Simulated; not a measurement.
# Zn2Sb2Li2, r2SCAN: a self-consistent calculation at fixed positions

Program: an electronic-structure code (development build), plane waves with its own PAW datasets. The cell is a known structure type with other elements put in, then strained and with its atoms displaced. It was generated, and needn't be a real material.

## Input

Lengths are in Å, energies in eV and positions fractional. Keys for the starting density, mixing and convergence are left out.

```yaml
crystal:
  lattice:
    - [4.619458, 0.007463, -0.004153]
    - [0.007463, 4.608973, 0.001403]
    - [-0.006019, 0.002033, 6.668887]
  atoms:
    - { symbol: Zn, position: [0.022299, 0.0381, 0.974214] }
    - { symbol: Zn, position: [0.459018, 0.490319, 0.007782] }
    - { symbol: Sb, position: [0.991503, 0.484113, 0.757466] }
    - { symbol: Sb, position: [0.535368, 0.952694, 0.21536] }
    - { symbol: Li, position: [0.994701, 0.023377, 0.510728] }
    - { symbol: Li, position: [0.468993, 0.477285, 0.483804] }
kpoints:
  mp_grid: { grid: [4, 4, 3], shift: [0.0, 0.0, 0.5] }
magnetization:
  spin_polarized: false
scf:
  occupations: { method: gaussian, width: 0.0148 }
  lower_state_search: "off"
hamiltonian:
  pseudopotentials: { kind: paw }
  xc: r2scan
basis:
  ecutwfc: 500
```

## Result

- Free energy: -20061.7523 eV per cell, -3343.6254 eV per atom (its zero depends on the PAW datasets)
- Energy extrapolated to zero smearing: -20061.7520 eV per cell
- Valence electrons: 60
- k-points at the start of the run: 26
- Spin: not polarised

Electrons near each atom are the smooth valence density's integral over a sphere (radii in Å: Zn 1.40, Sb 1.40, Li 1.40). The spheres may overlap, only waves up to 11 Å⁻¹ are summed, and the values aren't ionic charges.

| Atom | Electrons |
|---|---|
| Zn 1 | 11.15 |
| Zn 2 | 11.14 |
| Sb 3 | 13.27 |
| Sb 4 | 13.21 |
| Li 5 | 2.54 |
| Li 6 | 2.51 |

Long-wave Fourier components of the smooth valence density, as the integral over the cell of the density times exp(-iG·r), in electrons:

| h k l | d, Å | Re | Im |
|---|---|---|---|
| 0 0 1 | 6.669 | 20.2 | 1.46 |
| 1 0 0 | 4.619 | 0.56 | -1.11 |
| 0 1 0 | 4.609 | -0.73 | -1.38 |
| 1 0 -1 | 3.801 | -3.46 | -25.8 |
| 1 0 1 | 3.794 | 0.10 | 20.1 |
| 0 1 1 | 3.793 | 5.76 | -19.7 |
| 0 1 -1 | 3.791 | -3.10 | 16.6 |
| 0 0 2 | 3.334 | 2.58 | -1.11 |
| 1 1 0 | 3.268 | 1.20 | -2.29 |
| 1 -1 0 | 3.257 | 3.31 | 8.27 |
| 1 1 -1 | 2.936 | 8.39 | -1.71 |
| 1 1 1 | 2.934 | 11.2 | -0.35 |
| 1 -1 -1 | 2.929 | 7.02 | 3.40 |
| 1 -1 1 | 2.925 | 14.5 | 2.51 |

This state isn't known to be the ground state.
